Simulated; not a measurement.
# B3NiZnGa2Ca2N2, PBE: a self-consistent calculation at fixed positions

Program: an electronic-structure code (development build), plane waves with its own PAW datasets. The cell is a stack of two films. It was generated, and needn't be a real material.

## Input

Lengths are in Å, energies in eV and positions fractional. Keys for the starting density, mixing and convergence are left out.

```yaml
crystal:
  lattice:
    - [3.556534, 0.018504, -0.011575]
    - [0.018504, 3.579188, -0.014009]
    - [-0.040283, -0.048751, 12.538584]
  atoms:
    - { symbol: B, position: [0.207867, 0.186234, 0.207277] }
    - { symbol: B, position: [0.708801, 0.705127, 0.198878] }
    - { symbol: B, position: [0.686137, 0.177275, 0.089098] }
    - { symbol: Ni, position: [0.207613, 0.682851, 0.259513] }
    - { symbol: Zn, position: [0.181418, 0.679419, 0.037205] }
    - { symbol: Ga, position: [0.783291, 0.707548, 0.36538] }
    - { symbol: Ga, position: [0.25637, 0.229378, 0.913152] }
    - { symbol: Ca, position: [0.730569, 0.694562, 0.742828] }
    - { symbol: Ca, position: [0.262684, 0.20187, 0.538192] }
    - { symbol: "N", position: [0.782242, 0.712201, 0.524343] }
    - { symbol: "N", position: [0.24892, 0.225168, 0.751866] }
kpoints:
  mp_grid: { grid: [5, 5, 2], shift: [0.0, 0.5, 0.0] }
magnetization:
  spin_polarized: false
scf:
  occupations: { method: fermi_dirac, width: 0.0175 }
  lower_state_search: "off"
hamiltonian:
  pseudopotentials: { kind: paw }
  xc: pbe
basis:
  ecutwfc: 420
```

## Result

- Free energy: -21591.7529 eV per cell, -1962.8866 eV per atom (its zero depends on the PAW datasets)
- Energy extrapolated to zero smearing: -21591.7506 eV per cell
- Valence electrons: 95
- k-points at the start of the run: 26
- Spin: not polarised

Electrons near each atom are the smooth valence density's integral over a sphere (radii in Å: B 1.15, Ni 1.38, Zn 1.40, Ga 1.40, Ca 1.40, N 1.02). The spheres may overlap, only waves up to 11 Å⁻¹ are summed, and the values aren't ionic charges.

| Atom | Electrons |
|---|---|
| B 1 | 2.73 |
| B 2 | 2.83 |
| B 3 | 2.32 |
| Ni 4 | 18.97 |
| Zn 5 | 11.34 |
| Ga 6 | 12.66 |
| Ga 7 | 12.17 |
| Ca 8 | 8.54 |
| Ca 9 | 8.53 |
| N 10 | 4.70 |
| N 11 | 4.70 |

Long-wave Fourier components of the smooth valence density, as its integral over the cell times exp(-iG·r), in electrons:

| h k l | d, Å | Re | Im |
|---|---|---|---|
| 0 0 1 | 12.538 | 2.30 | -12.7 |
| 0 0 2 | 6.269 | -7.10 | 8.19 |
| 0 0 3 | 4.179 | 6.70 | 9.26 |
| 0 1 0 | 3.579 | -11.0 | 19.9 |
| 1 0 0 | 3.556 | 8.26 | -21.3 |
| 0 1 -1 | 3.449 | -26.0 | -14.3 |
| 0 1 1 | 3.434 | 24.3 | 0.95 |
| 1 0 -1 | 3.427 | 5.33 | -11.5 |
| 1 0 1 | 3.416 | -3.39 | -25.1 |
| 0 0 4 | 3.135 | 20.8 | -9.48 |
| 0 1 -2 | 3.119 | 6.16 | -13.6 |
| 1 0 -2 | 3.102 | 2.16 | -3.37 |
| 0 1 2 | 3.098 | 4.73 | -16.3 |
| 1 0 2 | 3.085 | -2.44 | -1.33 |

This state isn't known to be the ground state.
